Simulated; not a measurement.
# Cu2O4Cs4, r2SCAN +U: a self-consistent calculation at fixed positions

Program: an electronic-structure code (development build), plane waves with its own PAW datasets. The cell matches entry 1536867 of the Crystallography Open Database, at 1.029 times its volume per atom.

## Input

Lengths are in Å, energies in eV and positions fractional. Keys for the starting density, mixing and convergence are left out.

```yaml
crystal:
  lattice:
    - [0.0, 4.01533563, 0.0]
    - [2.00766782, -2.00766782, 7.34966954]
    - [-4.01533563, 0.0, 14.69933907]
  atoms:
    - { symbol: Cu, position: [0.0, 0.0, 0.0], spin: 1.0 }
    - { symbol: Cu, position: [0.5, 0.0, 0.5], spin: -1.0 }
    - { symbol: O, position: [0.25, 0.5, 0.75] }
    - { symbol: O, position: [0.75, 0.5, 0.25] }
    - { symbol: O, position: [0.0, 0.0, 0.5] }
    - { symbol: O, position: [0.5, 0.0, 0.0] }
    - { symbol: Cs, position: [0.375, 0.75, 0.875] }
    - { symbol: Cs, position: [0.875, 0.75, 0.375] }
    - { symbol: Cs, position: [0.125, 0.25, 0.625] }
    - { symbol: Cs, position: [0.625, 0.25, 0.125] }
kpoints:
  mp_grid: { grid: [5, 5, 3], shift: [0.0, 0.5, 0.0] }
magnetization:
  spin_polarized: true
scf:
  occupations: { method: cold, width: 0.0149 }
hamiltonian:
  pseudopotentials: { kind: paw }
  xc: r2scan
  hubbard:
    projectors: all-electron-ortho-atomic
    sites: [{ species: Cu, l: d, u_eff: 1.87 }]
total_charge: -1
basis:
  ecutwfc: 500
```

## Result

- Free energy: -38252.9996 eV per cell, -3825.3000 eV per atom (its zero depends on the PAW datasets)
- Energy extrapolated to zero smearing: -38252.9997 eV per cell
- Valence electrons: 99
- k-points at the start of the run: 24
- Spin: collinear
- Total spin moment of the cell: about -1.8 μB

Electrons near each atom are the smooth valence density's integral over a sphere (radii in Å: Cu 1.40, O 0.95, Cs 1.40). The spheres may overlap, only waves up to 11 Å⁻¹ are summed, and the values aren't ionic charges. The spin moments are the program's own, from other spheres that don't overlap.

| Atom | Electrons | Spin moment, μB |
|---|---|---|
| Cu 1 | 18.64 | 0.23 |
| Cu 2 | 18.66 | -0.29 |
| O 3 | 5.47 | -0.40 |
| O 4 | 5.47 | -0.40 |
| O 5 | 5.45 | -0.53 |
| O 6 | 5.46 | -0.34 |
| Cs 7 | 7.05 | 0.00 |
| Cs 8 | 7.05 | 0.00 |
| Cs 9 | 7.05 | 0.00 |
| Cs 10 | 7.05 | 0.00 |

Long-wave Fourier components of the smooth valence density, as its integral over the cell times exp(-iG·r), in electrons:

| h k l | d, Å | Re | Im |
|---|---|---|---|
| 0 1 2 | 7.350 | 30.6 | 0.00 |
| 0 1 0 | 3.873 | 31.6 | 0.00 |
| 0 0 2 | 3.873 | 31.6 | 0.00 |
| 1 0 1 | 3.873 | 31.7 | 0.00 |
| 1 -1 -1 | 3.873 | 31.7 | 0.00 |
| 0 2 4 | 3.675 | 68.5 | 0.00 |
| 1 0 0 | 3.565 | -0.03 | 0.00 |
| 1 -1 0 | 3.565 | -0.03 | 0.00 |
| 1 0 2 | 3.372 | -0.03 | 0.00 |
| 1 -1 -2 | 3.372 | -0.03 | 0.00 |
| 0 2 2 | 3.106 | 29.2 | 0.00 |
| 1 1 3 | 3.106 | 29.2 | 0.00 |
| 1 -2 -3 | 3.106 | 29.2 | 0.00 |
| 0 1 4 | 3.106 | 29.2 | 0.00 |

This state isn't known to be the ground state.
